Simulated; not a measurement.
# Cd5F10Cl8Os2, a composed functional: a self-consistent calculation at fixed positions

Program: an electronic-structure code (development build), plane waves with its own PAW datasets. The cell is a stack of two films. It was generated, and needn't be a real material.

## Input

Lengths are in Å, energies in eV and positions fractional. Keys for the starting density, mixing and convergence are left out.

```yaml
crystal:
  lattice:
    - [5.580176, 0.005242, 0.017388]
    - [0.003469, 3.709211, 0.001107]
    - [0.067531, 0.006496, 21.59405]
  atoms:
    - { symbol: Cd, position: [0.536082, 0.726405, 0.054806] }
    - { symbol: Cd, position: [0.07301, 0.198031, 0.135857] }
    - { symbol: Cd, position: [0.512062, 0.726331, 0.217992] }
    - { symbol: Cd, position: [0.019768, 0.164952, 0.30661] }
    - { symbol: Cd, position: [0.555568, 0.605767, 0.402047] }
    - { symbol: F, position: [0.783438, 0.1074, 0.044114] }
    - { symbol: F, position: [0.263446, 0.673695, 0.113119] }
    - { symbol: F, position: [0.80903, 0.190774, 0.214797] }
    - { symbol: F, position: [0.247806, 0.735812, 0.317988] }
    - { symbol: F, position: [0.758108, 0.239938, 0.400305] }
    - { symbol: F, position: [0.257644, 0.250353, 0.045164] }
    - { symbol: F, position: [0.756742, 0.734044, 0.127103] }
    - { symbol: F, position: [0.272273, 0.193612, 0.212152] }
    - { symbol: F, position: [0.741319, 0.706858, 0.311391] }
    - { symbol: F, position: [0.263015, 0.190353, 0.39886] }
    - { symbol: Cl, position: [0.321255, 0.05588, 0.635078] }
    - { symbol: Cl, position: [0.211173, 0.93647, 0.914879] }
    - { symbol: Cl, position: [0.684036, 0.937726, 0.541501] }
    - { symbol: Cl, position: [0.613182, 0.92036, 0.819728] }
    - { symbol: Os, position: [0.48576, 0.498236, 0.591023] }
    - { symbol: Os, position: [0.390982, 0.414852, 0.862927] }
    - { symbol: Cl, position: [0.717101, 0.412327, 0.672341] }
    - { symbol: Cl, position: [0.711395, 0.456835, 0.942826] }
    - { symbol: Cl, position: [0.178641, 0.442733, 0.504067] }
    - { symbol: Cl, position: [0.160606, 0.453324, 0.782457] }
kpoints:
  mp_grid: { grid: [3, 5, 1], shift: [0.0, 0.5, 0.5] }
magnetization:
  spin_polarized: false
scf:
  occupations: { method: fermi_dirac }
  lower_state_search: "off"
hamiltonian:
  pseudopotentials: { kind: paw }
  xc: { exchange: rpbe, correlation: none }
basis:
  ecutwfc: 420
```

## Result

- Free energy: -80044.1911 eV per cell, -3201.7676 eV per atom (its zero depends on the PAW datasets)
- Energy extrapolated to zero smearing: -80043.9773 eV per cell
- Valence electrons: 258
- k-points at the start of the run: 8
- Spin: not polarised

Electrons near each atom are the smooth valence density's integral over a sphere (radii in Å: Cd 1.40, F 0.96, Cl 1.28, Os 1.40). The spheres may overlap, only waves up to 11 Å⁻¹ are summed, and the values aren't ionic charges.

| Atom | Electrons |
|---|---|
| Cd 1 | 19.02 |
| Cd 2 | 18.80 |
| Cd 3 | 18.43 |
| Cd 4 | 18.56 |
| Cd 5 | 19.07 |
| F 6 | 6.71 |
| F 7 | 6.81 |
| F 8 | 6.71 |
| F 9 | 6.71 |
| F 10 | 6.84 |
| F 11 | 6.70 |
| F 12 | 6.75 |
| F 13 | 6.77 |
| F 14 | 6.71 |
| F 15 | 6.66 |
| Cl 16 | 6.50 |
| Cl 17 | 6.26 |
| Cl 18 | 6.32 |
| Cl 19 | 6.27 |
| Os 20 | 15.06 |
| Os 21 | 14.81 |
| Cl 22 | 6.31 |
| Cl 23 | 6.15 |
| Cl 24 | 6.12 |
| Cl 25 | 6.30 |

Long-wave Fourier components of the smooth valence density, as its integral over the cell times exp(-iG·r), in electrons:

| h k l | d, Å | Re | Im |
|---|---|---|---|
| 0 0 1 | 21.594 | 14.9 | -66.3 |
| 0 0 2 | 10.797 | -8.84 | -8.72 |
| 0 0 3 | 7.198 | -2.37 | -3.71 |
| 1 0 0 | 5.580 | -43.8 | -9.25 |
| 1 0 1 | 5.411 | 9.49 | -23.7 |
| 0 0 4 | 5.398 | -42.2 | -26.4 |
| 1 0 -1 | 5.394 | -0.68 | 7.85 |
| 1 0 2 | 4.970 | -19.8 | 7.08 |
| 1 0 -2 | 4.945 | -20.6 | 5.04 |
| 1 0 3 | 4.423 | 8.04 | 11.6 |
| 1 0 -3 | 4.397 | -3.14 | 20.7 |
| 0 0 5 | 4.319 | 11.7 | -15.9 |
| 1 0 4 | 3.892 | 2.33 | 7.90 |
| 1 0 -4 | 3.868 | 14.9 | 16.0 |

This state isn't known to be the ground state.
